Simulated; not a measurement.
# Au3Yb3Dy3, PBE: a self-consistent calculation at fixed positions

Program: an electronic-structure code (development build), plane waves with its own PAW datasets. The cell is a known structure type with other elements put in, then strained and with its atoms displaced. It was generated, and needn't be a real material.

## Input

Lengths are in Å, energies in eV and positions fractional. Keys for the starting density, mixing and convergence are left out.

```yaml
crystal:
  lattice:
    - [7.61071, -0.029762, 0.324819]
    - [-3.83113, 6.852827, -0.050664]
    - [0.167894, 0.066695, 4.103167]
  atoms:
    - { symbol: Au, position: [0.000907, 0.999606, 0.495202], spin: 0.0 }
    - { symbol: Au, position: [0.332103, 0.655636, 0.003967], spin: 0.0 }
    - { symbol: Au, position: [0.665645, 0.324565, 0.012137], spin: 0.0 }
    - { symbol: Yb, position: [0.581782, 0.992183, 0.521056], spin: 1.0 }
    - { symbol: Yb, position: [0.407796, 0.404104, 0.49649], spin: -1.0 }
    - { symbol: Yb, position: [0.004908, 0.602351, 0.500301], spin: 1.0 }
    - { symbol: Dy, position: [0.26478, 0.016755, 0.000364], spin: -5.0 }
    - { symbol: Dy, position: [0.741389, 0.745616, 0.012299], spin: 5.0 }
    - { symbol: Dy, position: [0.008665, 0.261737, 0.031848], spin: -5.0 }
kpoints:
  mp_grid: { grid: [3, 3, 5], shift: [0.5, 0.0, 0.5] }
magnetization:
  spin_polarized: true
scf:
  occupations: { method: fermi_dirac }
hamiltonian:
  pseudopotentials: { kind: paw }
  xc: pbe
basis:
  ecutwfc: 420
```

## Result

- Free energy: -112653.4243 eV per cell, -12517.0471 eV per atom (its zero depends on the PAW datasets)
- Energy extrapolated to zero smearing: -112653.0723 eV per cell
- Valence electrons: 189
- k-points at the start of the run: 23
- Spin: collinear
- Total spin moment of the cell: about -4.8 μB

Electrons near each atom are the smooth valence density's integral over a sphere (radii in Å: Au 1.40, Yb 1.40, Dy 1.40). The spheres may overlap, only waves up to 11 Å⁻¹ are summed, and the values aren't ionic charges. The spin moments are the program's own, from other spheres that don't overlap.

| Atom | Electrons | Spin moment, μB |
|---|---|---|
| Au 1 | 18.13 | 0.00 |
| Au 2 | 17.99 | 0.00 |
| Au 3 | 17.97 | 0.00 |
| Yb 4 | 22.09 | -0.01 |
| Yb 5 | 22.11 | 0.01 |
| Yb 6 | 22.07 | 0.00 |
| Dy 7 | 18.04 | -4.62 |
| Dy 8 | 17.98 | 4.62 |
| Dy 9 | 18.00 | -4.63 |

Long-wave Fourier components of the smooth valence density, as its integral over the cell times exp(-iG·r), in electrons:

| h k l | d, Å | Re | Im |
|---|---|---|---|
| 0 1 0 | 6.835 | 2.11 | -1.10 |
| 1 -1 0 | 6.664 | 3.41 | -0.14 |
| 1 0 0 | 6.609 | -0.29 | -3.04 |
| 0 0 1 | 4.091 | 2.51 | -4.01 |
| 1 -2 0 | 3.924 | 4.62 | 5.29 |
| 1 1 0 | 3.890 | -1.39 | 9.07 |
| 2 -1 0 | 3.795 | 4.19 | -7.61 |
| 1 0 1 | 3.625 | -2.39 | -3.37 |
| 1 -1 1 | 3.579 | 0.15 | -0.98 |
| 0 1 1 | 3.562 | -5.58 | -0.42 |
| 0 1 -1 | 3.460 | -0.07 | -6.54 |
| 0 2 0 | 3.417 | 15.4 | -1.86 |
| 1 -1 -1 | 3.400 | -1.55 | 5.26 |
| 1 0 -1 | 3.348 | -2.17 | 4.84 |

This state isn't known to be the ground state. An open f shell has many self-consistent states, and a run often ends in a higher one.
